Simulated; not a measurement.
# FeAlF5N, PBE: a self-consistent calculation at fixed positions

Program: an electronic-structure code (development build), plane waves with its own PAW datasets. The cell is a crystal's, with a point defect. It was generated, and needn't be a real material.

## Input

Lengths are in Å, energies in eV and positions fractional. Keys for the starting density, mixing and convergence are left out.

```yaml
crystal:
  lattice:
    - [-0.009623, 0.00604, 3.698488]
    - [3.894646, -3.237835, 1.83393]
    - [3.913342, 3.2487, -1.854026]
  atoms:
    - { symbol: Fe, position: [0.023282, 0.001646, 0.007577], spin: 4.0 }
    - { symbol: Al, position: [0.96999, 0.489778, 0.51516] }
    - { symbol: F, position: [0.019268, 0.7322, 0.729577] }
    - { symbol: F, position: [0.012126, 0.257702, 0.295889] }
    - { symbol: F, position: [0.485358, 0.483936, 0.475095] }
    - { symbol: F, position: [0.699808, 0.803443, 0.209125] }
    - { symbol: F, position: [0.290919, 0.230687, 0.796862] }
    - { symbol: "N", position: [0.565121, 0.583202, 0.967659] }
kpoints:
  mp_grid: { grid: [6, 4, 4], shift: [0.0, 0.5, 0.0] }
magnetization:
  spin_polarized: true
scf:
  occupations: { method: fermi_dirac }
hamiltonian:
  pseudopotentials: { kind: paw }
  xc: pbe
basis:
  ecutwfc: 420
```

## Result

- Free energy: -9440.9994 eV per cell, -1180.1249 eV per atom (its zero depends on the PAW datasets)
- Energy extrapolated to zero smearing: -9440.9392 eV per cell
- Valence electrons: 59
- k-points at the start of the run: 48
- Spin: collinear
- Total spin moment of the cell: about 1.0 μB

Electrons near each atom are the smooth valence density's integral over a sphere (radii in Å: Fe 1.40, Al 1.40, F 0.96, N 1.02). The spheres may overlap, only waves up to 11 Å⁻¹ are summed, and the values aren't ionic charges. The spin moments are the program's own, from other spheres that don't overlap.

| Atom | Electrons | Spin moment, μB |
|---|---|---|
| Fe 1 | 14.87 | 3.29 |
| Al 2 | 4.40 | 0.00 |
| F 3 | 6.77 | -0.12 |
| F 4 | 6.77 | -0.03 |
| F 5 | 6.81 | -0.01 |
| F 6 | 6.72 | -0.11 |
| F 7 | 6.76 | 0.01 |
| N 8 | 4.28 | -1.71 |

Long-wave Fourier components of the smooth valence density, as its integral over the cell times exp(-iG·r), in electrons:

| h k l | d, Å | Re | Im |
|---|---|---|---|
| 0 0 1 | 4.999 | 10.8 | -0.53 |
| 0 1 0 | 4.985 | 4.04 | 0.78 |
| 0 1 1 | 3.904 | 16.1 | 1.01 |
| 1 0 -1 | 3.349 | 0.09 | -0.18 |
| 1 1 0 | 3.336 | 6.82 | -2.81 |
| 0 1 -1 | 3.246 | 16.6 | 4.63 |
| 1 0 0 | 3.218 | 11.3 | -2.00 |
| 1 1 -1 | 3.209 | 16.5 | -4.01 |
| 0 0 2 | 2.499 | 0.20 | 3.34 |
| 0 2 0 | 2.493 | -1.76 | -0.19 |
| 1 -1 -1 | 2.487 | -3.50 | -0.30 |
| 1 0 -2 | 2.486 | -7.63 | 1.88 |
| 1 1 1 | 2.479 | -4.99 | -3.84 |
| 1 2 0 | 2.472 | -6.12 | 0.28 |

This state isn't known to be the ground state.
